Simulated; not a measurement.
# S4Na2Cr2, r2SCAN: a self-consistent calculation at fixed positions

Program: an electronic-structure code (development build), plane waves with its own PAW datasets. The cell matches entry 1539842 of the Crystallography Open Database, at 1.046 times its volume per atom.

## Input

Lengths are in Å, energies in eV and positions fractional. Keys for the starting density, mixing and convergence are left out.

```yaml
crystal:
  lattice:
    - [0.0, 2.05686621, 13.24215847]
    - [-1.7812979, -1.02843311, 13.24215847]
    - [1.7812979, -1.02843311, 13.24215847]
  atoms:
    - { symbol: S, position: [0.132, 0.132, 0.132] }
    - { symbol: S, position: [0.632, 0.632, 0.632] }
    - { symbol: S, position: [0.368, 0.368, 0.368] }
    - { symbol: S, position: [0.868, 0.868, 0.868] }
    - { symbol: Na, position: [0.25, 0.25, 0.25] }
    - { symbol: Na, position: [0.75, 0.75, 0.75] }
    - { symbol: Cr, position: [0.0, 0.0, 0.0] }
    - { symbol: Cr, position: [0.5, 0.5, 0.5] }
kpoints:
  mp_grid: { grid: [6, 6, 6], shift: [0.5, 0.5, 0.5] }
magnetization:
  spin_polarized: true
scf:
  occupations: { method: fermi_dirac }
hamiltonian:
  pseudopotentials: { kind: paw }
  xc: r2scan
basis:
  ecutwfc: 500
```

## Result

- Free energy: -13375.9442 eV per cell, -1671.9930 eV per atom (its zero depends on the PAW datasets)
- Energy extrapolated to zero smearing: -13375.9441 eV per cell
- Valence electrons: 70
- k-points at the start of the run: 108 (the crystal's symmetry wasn't imposed)
- Spin: collinear
- Total spin moment of the cell: about 0.0 μB

Electrons near each atom are the smooth valence density's integral over a sphere (radii in Å: S 1.32, Na 1.40, Cr 1.40). The spheres may overlap, only waves up to 11 Å⁻¹ are summed, and the values aren't ionic charges. The spin moments are the program's own, from other spheres that don't overlap.

| Atom | Electrons | Spin moment, μB |
|---|---|---|
| S 1 | 5.43 | -0.07 |
| S 2 | 5.43 | 0.07 |
| S 3 | 5.43 | 0.07 |
| S 4 | 5.43 | -0.07 |
| Na 5 | 8.31 | 0.00 |
| Na 6 | 8.31 | 0.00 |
| Cr 7 | 13.16 | -2.86 |
| Cr 8 | 13.16 | 2.86 |

Long-wave Fourier components of the smooth valence density, as its integral over the cell times exp(-iG·r), in electrons:

| h k l | d, Å | Re | Im |
|---|---|---|---|
| 2 2 2 | 6.621 | 14.2 | 0.00 |
| 4 4 4 | 3.311 | 22.7 | 0.00 |
| 0 1 1 | 3.049 | 4.46 | 0.00 |
| 1 1 0 | 3.049 | 4.46 | 0.00 |
| 1 0 1 | 3.049 | 4.46 | 0.00 |
| 2 1 1 | 2.946 | 21.4 | 0.00 |
| 1 1 2 | 2.946 | 21.4 | 0.00 |
| 1 2 1 | 2.946 | 21.4 | 0.00 |
| 2 3 3 | 2.621 | 37.0 | 0.00 |
| 3 3 2 | 2.621 | 37.0 | 0.00 |
| 3 2 3 | 2.621 | 37.0 | 0.00 |
| 4 3 3 | 2.437 | 1.05 | 0.00 |
| 3 3 4 | 2.437 | 1.05 | 0.00 |
| 3 4 3 | 2.437 | 1.05 | 0.00 |

This state isn't known to be the ground state.
